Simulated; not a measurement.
# Bi2O9PbNb2, PBE: a self-consistent calculation at fixed positions

Program: an electronic-structure code (development build), plane waves with its own PAW datasets. The cell is disordered. It was generated, and needn't be a real material.

## Input

Lengths are in Å, energies in eV and positions fractional. Keys for the starting density, mixing and convergence are left out.

```yaml
crystal:
  lattice:
    - [5.595253, 0.117785, 0.48128]
    - [0.522929, 4.572473, 1.332038]
    - [-0.455812, -0.743168, 7.355127]
  atoms:
    - { symbol: Bi, position: [0.8303, 0.164346, 0.865407] }
    - { symbol: Bi, position: [0.642814, 0.49789, 0.153617] }
    - { symbol: O, position: [0.902416, 0.379526, 0.478418] }
    - { symbol: O, position: [0.121533, 0.147628, 0.325335] }
    - { symbol: Pb, position: [0.524596, 0.759164, 0.773354] }
    - { symbol: O, position: [0.249113, 0.20641, 0.909803] }
    - { symbol: O, position: [0.107657, 0.730244, 0.840772] }
    - { symbol: Nb, position: [0.750976, 0.912221, 0.398153] }
    - { symbol: Nb, position: [0.34505, 0.352703, 0.551508] }
    - { symbol: O, position: [0.22037, 0.492207, 0.21845] }
    - { symbol: O, position: [0.94931, 0.577449, 0.671135] }
    - { symbol: O, position: [0.334854, 0.795441, 0.307415] }
    - { symbol: O, position: [0.980706, 0.780089, 0.110829] }
    - { symbol: O, position: [0.061818, 0.98602, 0.618788] }
kpoints:
  mp_grid: { grid: [3, 4, 3], shift: [0.0, 0.0, 0.5] }
magnetization:
  spin_polarized: false
scf:
  occupations: { method: fermi_dirac }
  lower_state_search: "off"
hamiltonian:
  pseudopotentials: { kind: paw }
  xc: pbe
basis:
  ecutwfc: 420
```

## Result

- Free energy: -50882.7761 eV per cell, -3634.4840 eV per atom (its zero depends on the PAW datasets)
- Energy extrapolated to zero smearing: -50882.6368 eV per cell
- Valence electrons: 124
- k-points at the start of the run: 19
- Spin: not polarised

Electrons near each atom are the smooth valence density's integral over a sphere (radii in Å: Bi 1.40, O 0.95, Pb 1.40, Nb 1.40). The spheres may overlap, only waves up to 11 Å⁻¹ are summed, and the values aren't ionic charges.

| Atom | Electrons |
|---|---|
| Bi 1 | 12.74 |
| Bi 2 | 12.82 |
| O 3 | 5.41 |
| O 4 | 5.32 |
| Pb 5 | 12.14 |
| O 6 | 5.38 |
| O 7 | 5.37 |
| Nb 8 | 10.87 |
| Nb 9 | 10.81 |
| O 10 | 5.35 |
| O 11 | 5.46 |
| O 12 | 5.37 |
| O 13 | 5.41 |
| O 14 | 5.43 |

Long-wave Fourier components of the smooth valence density, as its integral over the cell times exp(-iG·r), in electrons:

| h k l | d, Å | Re | Im |
|---|---|---|---|
| 0 0 1 | 7.294 | -5.52 | 4.35 |
| 1 0 0 | 5.551 | 8.01 | 3.93 |
| 0 1 0 | 4.664 | -4.35 | 3.24 |
| 1 0 -1 | 4.428 | -1.53 | 2.05 |
| 1 0 1 | 4.407 | -1.18 | 8.16 |
| 0 1 1 | 4.278 | -1.17 | 10.3 |
| 1 1 0 | 3.871 | 5.49 | -2.68 |
| 0 1 -1 | 3.654 | -3.54 | -3.79 |
| 0 0 2 | 3.647 | -11.7 | 7.64 |
| 1 1 1 | 3.636 | 12.5 | -4.48 |
| 1 -1 0 | 3.332 | 11.5 | 8.05 |
| 1 1 -1 | 3.237 | 9.27 | -1.29 |
| 1 -1 -1 | 3.186 | 0.53 | 0.05 |
| 0 1 2 | 3.148 | 7.33 | 4.71 |

This state isn't known to be the ground state.
